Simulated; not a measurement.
# EuS2Rb, revPBE0: a self-consistent calculation at fixed positions

Program: an electronic-structure code (development build), plane waves with its own PAW datasets. The cell is strained, with displaced atoms. It was generated, and needn't be a real material.

## Input

Lengths are in Å, energies in eV and positions fractional. Keys for the starting density, mixing and convergence are left out.

```yaml
crystal:
  lattice:
    - [2.09387, 3.763958, -0.018515]
    - [-2.110291, 3.773439, 0.053043]
    - [-2.237146, 1.297833, 7.853224]
  atoms:
    - { symbol: Eu, position: [0.537667, 0.990947, 0.477937], spin: 7.0 }
    - { symbol: S, position: [0.178449, 0.566121, 0.684545] }
    - { symbol: S, position: [0.800443, 0.451931, 0.318335] }
    - { symbol: Rb, position: [0.027391, 0.01309, 0.994849] }
kpoints:
  mp_grid: { grid: [5, 5, 3], shift: [0, 0, 0] }
magnetization:
  spin_polarized: true
scf:
  occupations: { method: fermi_dirac }
hamiltonian:
  pseudopotentials: { kind: paw }
  xc: revpbe0
basis:
  ecutwfc: 420
```

## Result

- Free energy: -13861.7574 eV per cell, -3465.4394 eV per atom (its zero depends on the PAW datasets)
- Energy extrapolated to zero smearing: -13861.7574 eV per cell
- Valence electrons: 38
- k-points at the start of the run: 38
- Spin: collinear
- Total spin moment of the cell: about 6.0 μB

Electrons near each atom are the smooth valence density's integral over a sphere (radii in Å: Eu 1.40, S 1.32, Rb 1.40). The spheres may overlap, only waves up to 11 Å⁻¹ are summed, and the values aren't ionic charges. The spin moments are the program's own, from other spheres that don't overlap.

| Atom | Electrons | Spin moment, μB |
|---|---|---|
| Eu 1 | 14.58 | 6.09 |
| S 2 | 5.35 | -0.09 |
| S 3 | 5.42 | -0.07 |
| Rb 4 | 7.46 | 0.00 |

Long-wave Fourier components of the smooth valence density, as its integral over the cell times exp(-iG·r), in electrons:

| h k l | d, Å | Re | Im |
|---|---|---|---|
| 0 0 1 | 7.808 | -11.8 | -1.74 |
| 0 0 2 | 3.904 | 11.3 | 3.60 |
| 1 1 0 | 3.715 | -6.10 | 0.66 |
| 0 1 1 | 3.652 | -5.19 | -2.42 |
| 1 0 0 | 3.606 | -2.87 | 1.90 |
| 1 1 1 | 3.597 | 9.52 | -1.60 |
| 1 0 -1 | 3.522 | 8.07 | -5.53 |
| 0 1 0 | 3.474 | 9.28 | 0.59 |
| 0 1 2 | 3.163 | 19.1 | 2.78 |
| 1 1 -1 | 3.156 | 19.2 | -4.27 |
| 1 0 1 | 3.071 | 17.8 | -1.32 |
| 1 1 2 | 2.950 | -1.36 | -1.71 |
| 1 0 -2 | 2.922 | -1.95 | 3.87 |
| 0 1 -1 | 2.846 | -1.80 | 0.12 |

This state isn't known to be the ground state.
